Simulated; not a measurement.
# Ca2AlF10, PBE: a self-consistent calculation at fixed positions

Program: an electronic-structure code (development build), plane waves with its own PAW datasets. The cell is a crystal's, with a point defect. It was generated, and needn't be a real material.

## Input

Lengths are in Å, energies in eV and positions fractional. Keys for the starting density, mixing and convergence are left out.

```yaml
crystal:
  lattice:
    - [4.359237, 3.169749, 0.015686]
    - [4.374615, -3.190956, 0.026108]
    - [3.08633, 0.003414, -6.689513]
  atoms:
    - { symbol: Ca, position: [0.52158, 0.464171, 0.742095] }
    - { symbol: Ca, position: [0.445944, 0.546456, 0.250494] }
    - { symbol: Al, position: [0.00202, 0.008569, 0.988327] }
    - { symbol: F, position: [0.93713, 0.036638, 0.757573] }
    - { symbol: F, position: [0.075668, 0.938151, 0.267905] }
    - { symbol: F, position: [0.711384, 0.292284, 0.021595] }
    - { symbol: F, position: [0.69525, 0.257155, 0.477235] }
    - { symbol: F, position: [0.270846, 0.695738, 0.98151] }
    - { symbol: F, position: [0.307249, 0.726261, 0.518353] }
    - { symbol: F, position: [0.751973, 0.788757, 0.118676] }
    - { symbol: F, position: [0.226469, 0.254134, 0.374984] }
    - { symbol: F, position: [0.258934, 0.22579, 0.847536] }
    - { symbol: F, position: [0.806772, 0.755362, 0.624019] }
kpoints:
  mp_grid: { grid: [4, 4, 3], shift: [0.5, 0.5, 0.0] }
magnetization:
  spin_polarized: false
scf:
  occupations: { method: fermi_dirac }
  lower_state_search: "off"
hamiltonian:
  pseudopotentials: { kind: paw }
  xc: pbe
basis:
  ecutwfc: 420
```

## Result

- Free energy: -12260.4862 eV per cell, -943.1143 eV per atom (its zero depends on the PAW datasets)
- Energy extrapolated to zero smearing: -12260.1775 eV per cell
- Valence electrons: 93
- k-points at the start of the run: 24
- Spin: not polarised

Electrons near each atom are the smooth valence density's integral over a sphere (radii in Å: Ca 1.40, Al 1.40, F 0.96). The spheres may overlap, only waves up to 11 Å⁻¹ are summed, and the values aren't ionic charges.

| Atom | Electrons |
|---|---|
| Ca 1 | 8.71 |
| Ca 2 | 8.70 |
| Al 3 | 3.65 |
| F 4 | 6.63 |
| F 5 | 6.54 |
| F 6 | 6.75 |
| F 7 | 6.50 |
| F 8 | 6.76 |
| F 9 | 6.55 |
| F 10 | 6.70 |
| F 11 | 6.49 |
| F 12 | 6.75 |
| F 13 | 6.42 |

Long-wave Fourier components of the smooth valence density, as its integral over the cell times exp(-iG·r), in electrons:

| h k l | d, Å | Re | Im |
|---|---|---|---|
| 0 0 1 | 6.704 | 0.35 | 0.75 |
| 0 1 0 | 4.980 | -3.60 | 1.03 |
| 1 0 0 | 4.952 | -5.62 | -2.45 |
| 0 1 1 | 4.605 | 5.16 | 0.78 |
| 1 0 1 | 4.598 | -3.83 | 2.24 |
| 1 1 1 | 4.286 | -1.21 | -0.55 |
| 1 1 0 | 3.974 | 26.8 | 5.57 |
| 0 1 -1 | 3.581 | -4.57 | 0.26 |
| 1 0 -1 | 3.564 | 4.45 | 0.74 |
| 0 0 2 | 3.352 | -2.13 | 1.17 |
| 1 1 2 | 3.332 | 4.24 | 1.59 |
| 1 0 2 | 3.189 | 18.4 | 4.60 |
| 0 1 2 | 3.186 | 18.4 | 2.68 |
| 1 -1 0 | 3.180 | 20.7 | 0.24 |

This state isn't known to be the ground state.
